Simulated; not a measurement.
# NiAgO2, r2SCAN +U: a self-consistent calculation at fixed positions

Program: an electronic-structure code (development build), plane waves with its own PAW datasets. The cell is strained, with displaced atoms. It was generated, and needn't be a real material.

## Input

Lengths are in Å, energies in eV and positions fractional. Keys for the starting density, mixing and convergence are left out.

```yaml
crystal:
  lattice:
    - [2.775301, 0.200718, 0.043712]
    - [-1.213823, 2.446618, -0.071255]
    - [-0.024811, -1.816824, 6.123675]
  atoms:
    - { symbol: Ni, position: [0.497833, 0.97453, 0.492181] }
    - { symbol: Ag, position: [0.961679, 0.995885, 0.012859] }
    - { symbol: O, position: [0.134962, 0.199644, 0.361096] }
    - { symbol: O, position: [0.86848, 0.781869, 0.650533] }
kpoints:
  mp_grid: { grid: [7, 7, 3], shift: [0.0, 0.5, 0.0] }
magnetization:
  spin_polarized: true
scf:
  occupations: { method: fermi_dirac }
hamiltonian:
  pseudopotentials: { kind: paw }
  xc: r2scan
  hubbard:
    projectors: all-electron-ortho-atomic
    sites: [{ species: Ni, l: d, u_eff: 3.17 }]
basis:
  ecutwfc: 500
```

## Result

- Free energy: -14582.3665 eV per cell, -3645.5916 eV per atom (its zero depends on the PAW datasets)
- Energy extrapolated to zero smearing: -14582.3609 eV per cell
- Valence electrons: 49
- k-points at the start of the run: 74
- Spin: collinear
- Total spin moment of the cell: about 1.0 μB

Electrons near each atom are the smooth valence density's integral over a sphere (radii in Å: Ni 1.38, Ag 1.40, O 0.95). The spheres may overlap, only waves up to 11 Å⁻¹ are summed, and the values aren't ionic charges. The spin moments are the program's own, from other spheres that don't overlap.

| Atom | Electrons | Spin moment, μB |
|---|---|---|
| Ni 1 | 19.46 | 0.88 |
| Ag 2 | 18.11 | -0.01 |
| O 3 | 5.87 | 0.03 |
| O 4 | 5.76 | 0.01 |

Eigenvalues of the Hubbard occupation matrices (spin up; spin down):

- Ni 1 3d: 0.57 0.98 0.99 0.99 0.99; 0.25 0.39 0.99 0.99 0.99

Long-wave Fourier components of the smooth valence density, as its integral over the cell times exp(-iG·r), in electrons:

| h k l | d, Å | Re | Im |
|---|---|---|---|
| 0 0 1 | 6.085 | -6.47 | -1.90 |
| 0 0 2 | 3.042 | 23.8 | -0.59 |
| 1 0 0 | 2.554 | 3.68 | 2.39 |
| 0 1 -1 | 2.517 | 3.37 | 0.27 |
| 1 0 -1 | 2.471 | 23.6 | 3.00 |
| 0 1 0 | 2.409 | 24.1 | 2.26 |
| 1 -1 0 | 2.256 | 4.42 | 3.33 |
| 1 0 1 | 2.253 | 14.0 | 2.60 |
| 0 1 -2 | 2.251 | 14.0 | 1.61 |
| 1 -1 1 | 2.244 | 19.6 | 0.30 |
| 1 0 -2 | 2.094 | -8.21 | 4.07 |
| 0 1 1 | 2.037 | -7.44 | -2.80 |
| 0 0 3 | 2.028 | 3.64 | -4.28 |
| 1 -1 -1 | 2.006 | 12.8 | 0.61 |

This state isn't known to be the ground state.
